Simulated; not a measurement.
# IrCeGe3, PBE: a self-consistent calculation at fixed positions

Program: an electronic-structure code (development build), plane waves with its own PAW datasets. The cell is a known structure type with other elements put in, at an estimated volume. It was generated, and needn't be a real material.

## Input

Lengths are in Å, energies in eV and positions fractional. Keys for the starting density, mixing and convergence are left out.

```yaml
crystal:
  lattice:
    - [0.0, 4.305926, 0.0]
    - [4.305926, 0.0, 0.0]
    - [2.152963, 2.152963, -4.899796]
  atoms:
    - { symbol: Ir, position: [0.0, 0.0, 0.0] }
    - { symbol: Ce, position: [0.3344, 0.3344, 0.3312] }
    - { symbol: Ge, position: [0.7707, 0.7707, 0.4586] }
    - { symbol: Ge, position: [0.5985, 0.0985, 0.803] }
    - { symbol: Ge, position: [0.0985, 0.5985, 0.803] }
kpoints:
  mp_grid: { grid: [5, 5, 4], shift: [0.0, 0.0, 0.5] }
magnetization:
  spin_polarized: false
scf:
  occupations: { method: fermi_dirac }
  lower_state_search: "off"
hamiltonian:
  pseudopotentials: { kind: paw }
  xc: pbe
basis:
  ecutwfc: 420
```

## Result

- Free energy: -31398.6588 eV per cell, -6279.7318 eV per atom (its zero depends on the PAW datasets)
- Energy extrapolated to zero smearing: -31398.5563 eV per cell
- Valence electrons: 71
- k-points at the start of the run: 30
- Spin: not polarised

Electrons near each atom are the smooth valence density's integral over a sphere (radii in Å: Ir 1.40, Ce 1.40, Ge 1.40). The spheres may overlap, only waves up to 11 Å⁻¹ are summed, and the values aren't ionic charges.

| Atom | Electrons |
|---|---|
| Ir 1 | 16.53 |
| Ce 2 | 9.40 |
| Ge 3 | 13.38 |
| Ge 4 | 13.34 |
| Ge 5 | 13.34 |

Long-wave Fourier components of the smooth valence density, as its integral over the cell times exp(-iG·r), in electrons:

| h k l | d, Å | Re | Im |
|---|---|---|---|
| 0 0 1 | 4.900 | 6.06 | 12.4 |
| 0 1 0 | 3.942 | 10.5 | 5.23 |
| 0 1 1 | 3.942 | 10.5 | -5.23 |
| 1 0 0 | 3.942 | 10.5 | 5.23 |
| 1 0 1 | 3.942 | 10.5 | -5.23 |
| 1 1 1 | 3.045 | 5.03 | 0.00 |
| 1 -1 0 | 3.045 | 5.03 | 0.00 |
| 0 1 2 | 2.602 | 8.56 | 8.28 |
| 0 1 -1 | 2.602 | 8.56 | -8.28 |
| 1 0 2 | 2.602 | 8.56 | 8.28 |
| 1 0 -1 | 2.602 | 8.56 | -8.28 |
| 1 1 0 | 2.586 | -7.52 | 21.9 |
| 1 1 2 | 2.586 | -7.52 | -21.9 |
| 1 -1 1 | 2.586 | -7.52 | -21.9 |

This state isn't known to be the ground state.
